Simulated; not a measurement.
# Sn2SiB3, r2SCAN: a self-consistent calculation at fixed positions

Program: an electronic-structure code (development build), plane waves with its own PAW datasets. The cell is a crystal's, with a point defect. It was generated, and needn't be a real material.

## Input

Lengths are in Å, energies in eV and positions fractional. Keys for the starting density, mixing and convergence are left out.

```yaml
crystal:
  lattice:
    - [5.465455, 0.020589, -0.007352]
    - [0.012624, 3.38192, 0.0056]
    - [-0.006397, 0.007948, 4.765998]
  atoms:
    - { symbol: Sn, position: [0.036236, 0.970067, 0.144067] }
    - { symbol: Sn, position: [0.498371, 0.498731, 0.846381] }
    - { symbol: Si, position: [0.777605, 0.07104, 0.626439] }
    - { symbol: B, position: [0.187772, 0.052011, 0.623304] }
    - { symbol: B, position: [0.285331, 0.477664, 0.325654] }
    - { symbol: B, position: [0.664139, 0.443615, 0.283603] }
kpoints:
  mp_grid: { grid: [4, 5, 4], shift: [0.0, 0.0, 0.0] }
magnetization:
  spin_polarized: false
scf:
  occupations: { method: tetrahedron }
  lower_state_search: "off"
hamiltonian:
  pseudopotentials: { kind: paw }
  xc: r2scan
basis:
  ecutwfc: 500
```

## Result

- Free energy: -13178.2643 eV per cell, -2196.3774 eV per atom (its zero depends on the PAW datasets)
- Valence electrons: 41
- k-points at the start of the run: 42
- Spin: not polarised

Electrons near each atom are the smooth valence density's integral over a sphere (radii in Å: Sn 1.40, Si 1.40, B 1.15). The spheres may overlap, only waves up to 11 Å⁻¹ are summed, and the values aren't ionic charges.

| Atom | Electrons |
|---|---|
| Sn 1 | 12.39 |
| Sn 2 | 12.49 |
| Si 3 | 3.64 |
| B 4 | 2.55 |
| B 5 | 2.65 |
| B 6 | 2.62 |

Long-wave Fourier components of the smooth valence density, as its integral over the cell times exp(-iG·r), in electrons:

| h k l | d, Å | Re | Im |
|---|---|---|---|
| 1 0 0 | 5.465 | -0.67 | -2.47 |
| 0 0 1 | 4.766 | 8.21 | -0.47 |
| 1 0 -1 | 3.597 | 1.68 | 12.1 |
| 1 0 1 | 3.587 | -1.64 | -13.8 |
| 0 1 0 | 3.382 | -0.45 | -0.35 |
| 1 1 0 | 2.885 | 17.4 | -0.17 |
| 1 -1 0 | 2.866 | 16.1 | -3.25 |
| 0 1 1 | 2.762 | 0.89 | -7.06 |
| 0 1 -1 | 2.754 | -1.40 | 10.1 |
| 2 0 0 | 2.733 | 11.0 | -4.30 |
| 1 1 1 | 2.470 | 7.87 | -0.27 |
| 1 1 -1 | 2.467 | 7.32 | 0.21 |
| 1 -1 -1 | 2.461 | 9.28 | -2.29 |
| 1 -1 1 | 2.452 | 5.08 | -1.08 |

This state isn't known to be the ground state.
